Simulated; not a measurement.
# Tb2In2S4O2, PBE: a self-consistent calculation at fixed positions

Program: an electronic-structure code (development build), plane waves with its own PAW datasets. The cell is a known structure type with other elements put in, at an estimated volume. It was generated, and needn't be a real material.

## Input

Lengths are in Å, energies in eV and positions fractional. Keys for the starting density, mixing and convergence are left out.

```yaml
crystal:
  lattice:
    - [3.93984804, 0.0, 0.0]
    - [0.0, 3.94637151, 0.0]
    - [0.0, 0.0, 12.53305874]
  atoms:
    - { symbol: Tb, position: [0.25, 0.25, 0.09592] }
    - { symbol: Tb, position: [0.75, 0.75, 0.90408] }
    - { symbol: In, position: [0.25, 0.25, 0.60866] }
    - { symbol: In, position: [0.75, 0.75, 0.39134] }
    - { symbol: S, position: [0.25, 0.25, 0.4122] }
    - { symbol: S, position: [0.75, 0.75, 0.5878] }
    - { symbol: S, position: [0.25, 0.25, 0.7943] }
    - { symbol: S, position: [0.75, 0.75, 0.2057] }
    - { symbol: O, position: [0.75, 0.25, 0.0] }
    - { symbol: O, position: [0.25, 0.75, 0.0] }
kpoints:
  mp_grid: { grid: [5, 5, 2], shift: [0.5, 0.0, 0.0] }
magnetization:
  spin_polarized: true
scf:
  occupations: { method: fermi_dirac }
hamiltonian:
  pseudopotentials: { kind: paw }
  xc: pbe
basis:
  ecutwfc: 420
```

## Result

- Free energy: -35838.9366 eV per cell, -3583.8937 eV per atom (its zero depends on the PAW datasets)
- Energy extrapolated to zero smearing: -35838.7823 eV per cell
- Valence electrons: 100
- k-points at the start of the run: 18
- Spin: collinear
- Total spin moment of the cell: about 12.0 μB

Electrons near each atom are the smooth valence density's integral over a sphere (radii in Å: Tb 1.40, In 1.40, S 1.32, O 0.95). The spheres may overlap, only waves up to 11 Å⁻¹ are summed, and the values aren't ionic charges. The spin moments are the program's own, from other spheres that don't overlap.

| Atom | Electrons | Spin moment, μB |
|---|---|---|
| Tb 1 | 16.73 | 5.84 |
| Tb 2 | 16.73 | 5.84 |
| In 3 | 11.50 | 0.00 |
| In 4 | 11.50 | 0.00 |
| S 5 | 5.36 | 0.00 |
| S 6 | 5.36 | 0.00 |
| S 7 | 5.38 | 0.01 |
| S 8 | 5.38 | 0.01 |
| O 9 | 5.70 | 0.05 |
| O 10 | 5.70 | 0.05 |

Long-wave Fourier components of the smooth valence density, as its integral over the cell times exp(-iG·r), in electrons:

| h k l | d, Å | Re | Im |
|---|---|---|---|
| 0 0 1 | 12.533 | 16.0 | 0.00 |
| 0 0 2 | 6.266 | 23.6 | 0.00 |
| 0 0 3 | 4.178 | 7.30 | 0.00 |
| 0 1 1 | 3.764 | -0.66 | 0.00 |
| 0 1 -1 | 3.764 | 0.66 | 0.00 |
| 1 0 1 | 3.759 | -0.66 | 0.00 |
| 1 0 -1 | 3.759 | 0.66 | 0.00 |
| 0 1 2 | 3.339 | -30.3 | 0.00 |
| 0 1 -2 | 3.339 | 30.3 | 0.00 |
| 1 0 2 | 3.335 | -30.3 | 0.00 |
| 1 0 -2 | 3.335 | 30.3 | 0.00 |
| 0 0 4 | 3.133 | -23.3 | 0.00 |
| 0 1 3 | 2.869 | -17.1 | 0.00 |
| 0 1 -3 | 2.869 | 17.1 | 0.00 |

This state isn't known to be the ground state. An open f shell has many self-consistent states, and a run often ends in a higher one.
